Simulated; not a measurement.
# Se6Zr2, PBE: a self-consistent calculation at fixed positions

Program: an electronic-structure code (development build), plane waves with its own PAW datasets. The cell is a slab in vacuum. It was generated, and needn't be a real material.

## Input

Lengths are in Å, energies in eV and positions fractional. Keys for the starting density, mixing and convergence are left out.

```yaml
crystal:
  lattice:
    - [9.460199, 0.0, 0.0]
    - [-0.682486, 6.462824, 0.0]
    - [0.0, 0.0, 20.77154215]
  atoms:
    - { symbol: Se, position: [0.535417, 0.416058, 0.55478693] }
    - { symbol: Se, position: [0.400811, 0.949354, 0.55239344] }
    - { symbol: Zr, position: [0.631089, 0.120804, 0.49481283] }
    - { symbol: Zr, position: [0.341206, 0.593908, 0.47245697] }
    - { symbol: Se, position: [0.157245, 0.260405, 0.52159361] }
    - { symbol: Se, position: [0.813566, 0.460474, 0.44793405] }
    - { symbol: Se, position: [0.149175, 0.862197, 0.44521307] }
    - { symbol: Se, position: [0.824878, 0.854431, 0.54526862] }
kpoints:
  mp_grid: { grid: [2, 3, 1], shift: [0.5, 0.0, 0.0] }
magnetization:
  spin_polarized: false
scf:
  occupations: { method: fermi_dirac }
hamiltonian:
  pseudopotentials: { kind: paw }
  xc: pbe
basis:
  ecutwfc: 420
```

## Result

- Free energy: -41180.8487 eV per cell, -5147.6061 eV per atom (its zero depends on the PAW datasets)
- Energy extrapolated to zero smearing: -41180.6573 eV per cell
- Valence electrons: 120
- k-points at the start of the run: 3
- Spin: not polarised

Electrons near each atom are the smooth valence density's integral over a sphere (radii in Å: Se 1.40, Zr 1.40). The spheres may overlap, only waves up to 11 Å⁻¹ are summed, and the values aren't ionic charges.

| Atom | Electrons |
|---|---|
| Se 1 | 14.92 |
| Se 2 | 14.87 |
| Zr 3 | 9.87 |
| Zr 4 | 9.75 |
| Se 5 | 14.66 |
| Se 6 | 14.67 |
| Se 7 | 14.73 |
| Se 8 | 14.66 |

Long-wave Fourier components of the smooth valence density, as its integral over the cell times exp(-iG·r), in electrons:

| h k l | d, Å | Re | Im |
|---|---|---|---|
| 0 0 1 | 20.771 | -114 | 4.34 |
| 0 0 2 | 10.386 | 97.5 | -8.21 |
| 1 0 0 | 9.408 | -9.95 | -4.00 |
| 1 0 1 | 8.570 | 8.14 | -5.74 |
| 1 0 -1 | 8.570 | 10.6 | 13.8 |
| 1 0 2 | 6.973 | -5.56 | 13.6 |
| 1 0 -2 | 6.973 | -10.0 | -21.7 |
| 0 0 3 | 6.924 | -73.5 | 11.2 |
| 0 1 0 | 6.463 | 3.44 | 0.50 |
| 0 1 1 | 6.171 | -0.38 | 5.21 |
| 0 1 -1 | 6.171 | -6.36 | -4.84 |
| 1 -1 0 | 5.609 | 0.73 | -18.1 |
| 1 0 3 | 5.576 | 2.74 | -18.3 |
| 1 0 -3 | 5.576 | 8.30 | 26.5 |

This state isn't known to be the ground state.
